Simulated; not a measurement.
# Fe2C2N6, r2SCAN +U: a self-consistent calculation at fixed positions

Program: an electronic-structure code (development build), plane waves with its own PAW datasets. The cell is a known structure type with other elements put in, at an estimated volume. It was generated, and needn't be a real material.

## Input

Lengths are in Å, energies in eV and positions fractional. Keys for the starting density, mixing and convergence are left out.

```yaml
crystal:
  lattice:
    - [2.230373, 3.863119, 0.0]
    - [-2.230373, 3.863119, 0.0]
    - [0.0, -2.575413, 4.298572]
  atoms:
    - { symbol: Fe, position: [0.0, 0.0, 0.0], spin: 4.0 }
    - { symbol: Fe, position: [0.5, 0.5, 0.5], spin: 4.0 }
    - { symbol: C, position: [0.25, 0.25, 0.75] }
    - { symbol: C, position: [0.75, 0.75, 0.25] }
    - { symbol: "N", position: [0.539, 0.961, 0.75] }
    - { symbol: "N", position: [0.25, 0.539, 0.75] }
    - { symbol: "N", position: [0.961, 0.25, 0.75] }
    - { symbol: "N", position: [0.461, 0.039, 0.25] }
    - { symbol: "N", position: [0.75, 0.461, 0.25] }
    - { symbol: "N", position: [0.039, 0.75, 0.25] }
kpoints:
  mp_grid: { grid: [5, 5, 4], shift: [0.0, 0.0, 0.0] }
magnetization:
  spin_polarized: true
scf:
  occupations: { method: tetrahedron }
hamiltonian:
  pseudopotentials: { kind: paw }
  xc: r2scan
  hubbard:
    projectors: all-electron-ortho-atomic
    sites: [{ species: Fe, l: d, u_eff: 6.85 }]
    double_counting: amf
basis:
  ecutwfc: 500
```

## Result

- Free energy: -11784.9399 eV per cell, -1178.4940 eV per atom (its zero depends on the PAW datasets)
- Valence electrons: 70
- k-points at the start of the run: 51 (the crystal's symmetry wasn't imposed)
- Spin: collinear
- Total spin moment of the cell: about 0.0 μB

Electrons near each atom are the smooth valence density's integral over a sphere (radii in Å: Fe 1.40, C 1.06, N 1.02). The spheres may overlap, only waves up to 11 Å⁻¹ are summed, and the values aren't ionic charges. The spin moments are the program's own, from other spheres that don't overlap.

| Atom | Electrons | Spin moment, μB |
|---|---|---|
| Fe 1 | 16.92 | 0.00 |
| Fe 2 | 16.92 | -0.01 |
| C 3 | 5.82 | 0.00 |
| C 4 | 5.82 | 0.00 |
| N 5 | 5.39 | -0.10 |
| N 6 | 5.37 | 0.00 |
| N 7 | 5.39 | 0.10 |
| N 8 | 5.39 | -0.10 |
| N 9 | 5.37 | 0.00 |
| N 10 | 5.39 | 0.10 |

Long-wave Fourier components of the smooth valence density, as its integral over the cell times exp(-iG·r), in electrons:

| h k l | d, Å | Re | Im |
|---|---|---|---|
| 0 1 -1 | 3.314 | 15.2 | 0.00 |
| 1 0 -1 | 3.314 | 15.3 | 0.00 |
| 1 1 0 | 3.314 | 15.2 | 0.00 |
| 1 1 -2 | 2.475 | 26.2 | 0.00 |
| 0 1 1 | 2.475 | 26.2 | 0.00 |
| 1 0 1 | 2.475 | 26.1 | 0.00 |
| 1 -1 0 | 2.230 | 14.4 | 0.00 |
| 1 2 -1 | 2.230 | 14.5 | 0.00 |
| 2 1 -1 | 2.230 | 14.4 | 0.00 |
| 0 0 2 | 2.149 | 0.77 | 0.00 |
| 0 1 -2 | 2.145 | 0.12 | 0.00 |
| 1 1 1 | 2.145 | -0.12 | 0.00 |
| 1 -1 1 | 1.980 | -10.0 | 0.00 |
| 1 -1 -1 | 1.980 | 9.96 | 0.00 |

This state isn't known to be the ground state.
